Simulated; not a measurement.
# Pd2La2Te4, a composed functional: a self-consistent calculation at fixed positions

Program: an electronic-structure code (development build), plane waves with its own PAW datasets. The cell is a known structure type with other elements put in, then strained and with its atoms displaced. It was generated, and needn't be a real material.

## Input

Lengths are in Å, energies in eV and positions fractional. Keys for the starting density, mixing and convergence are left out.

```yaml
crystal:
  lattice:
    - [4.675216, 0.004077, -0.00195]
    - [2.332943, -5.309594, -0.017383]
    - [0.003458, -0.025438, -8.243757]
  atoms:
    - { symbol: Pd, position: [0.789351, 0.422021, 0.741267] }
    - { symbol: Pd, position: [0.20717, 0.590832, 0.254933] }
    - { symbol: La, position: [0.067625, 0.871764, 0.74245] }
    - { symbol: La, position: [0.940958, 0.128006, 0.244144] }
    - { symbol: Te, position: [0.33763, 0.304062, 0.95842] }
    - { symbol: Te, position: [0.642018, 0.698407, 0.451139] }
    - { symbol: Te, position: [0.637212, 0.703633, 0.051768] }
    - { symbol: Te, position: [0.346055, 0.300146, 0.543153] }
kpoints:
  mp_grid: { grid: [3, 2, 1], shift: [0, 0, 0] }
magnetization:
  spin_polarized: false
scf:
  occupations: { method: fermi_dirac, width: 0.062 }
hamiltonian:
  pseudopotentials: { kind: paw }
  xc:
    exchange: pbe
    correlation: pbe
    exx: [{ coeff: 0.24, omega: 0.539 }, { coeff: 0.12 }]
basis:
  ecutwfc: 420
```

## Result

The hybrid ran on the mesh above. Its free energy and density were then corrected to a 4×4×3 mesh, by adding the change that a PBE run showed between the two meshes.

- Free energy: -54398.8859 eV per cell, -6799.8607 eV per atom (its zero depends on the PAW datasets)
- Valence electrons: 122
- k-points at the start of the run: 4
- Spin: not polarised

Electrons near each atom are the smooth valence density's integral over a sphere (radii in Å: Pd 1.40, La 1.40, Te 1.40). The spheres may overlap, only waves up to 11 Å⁻¹ are summed, and the values aren't ionic charges.

| Atom | Electrons |
|---|---|
| Pd 1 | 17.32 |
| Pd 2 | 17.36 |
| La 3 | 8.11 |
| La 4 | 8.14 |
| Te 5 | 14.11 |
| Te 6 | 14.13 |
| Te 7 | 14.11 |
| Te 8 | 14.13 |

Long-wave Fourier components of the smooth valence density, as its integral over the cell times exp(-iG·r), in electrons:

| h k l | d, Å | Re | Im |
|---|---|---|---|
| 0 0 1 | 8.244 | -1.59 | -1.43 |
| 0 1 0 | 5.312 | -32.8 | 1.23 |
| 0 1 1 | 4.478 | 19.9 | -0.54 |
| 0 1 -1 | 4.452 | -17.6 | 0.23 |
| 1 0 0 | 4.282 | -9.50 | -1.91 |
| 1 1 0 | 4.276 | -8.52 | -1.91 |
| 0 0 2 | 4.122 | -1.15 | -2.27 |
| 1 0 -1 | 3.803 | 11.7 | -1.53 |
| 1 1 1 | 3.801 | 10.7 | -0.52 |
| 1 0 1 | 3.797 | -11.8 | 0.07 |
| 1 1 -1 | 3.791 | -12.0 | 0.59 |
| 0 1 2 | 3.266 | 3.90 | -1.99 |
| 0 1 -2 | 3.247 | 5.65 | -1.70 |
| 1 1 2 | 2.973 | -33.3 | -0.26 |

This state isn't known to be the ground state.
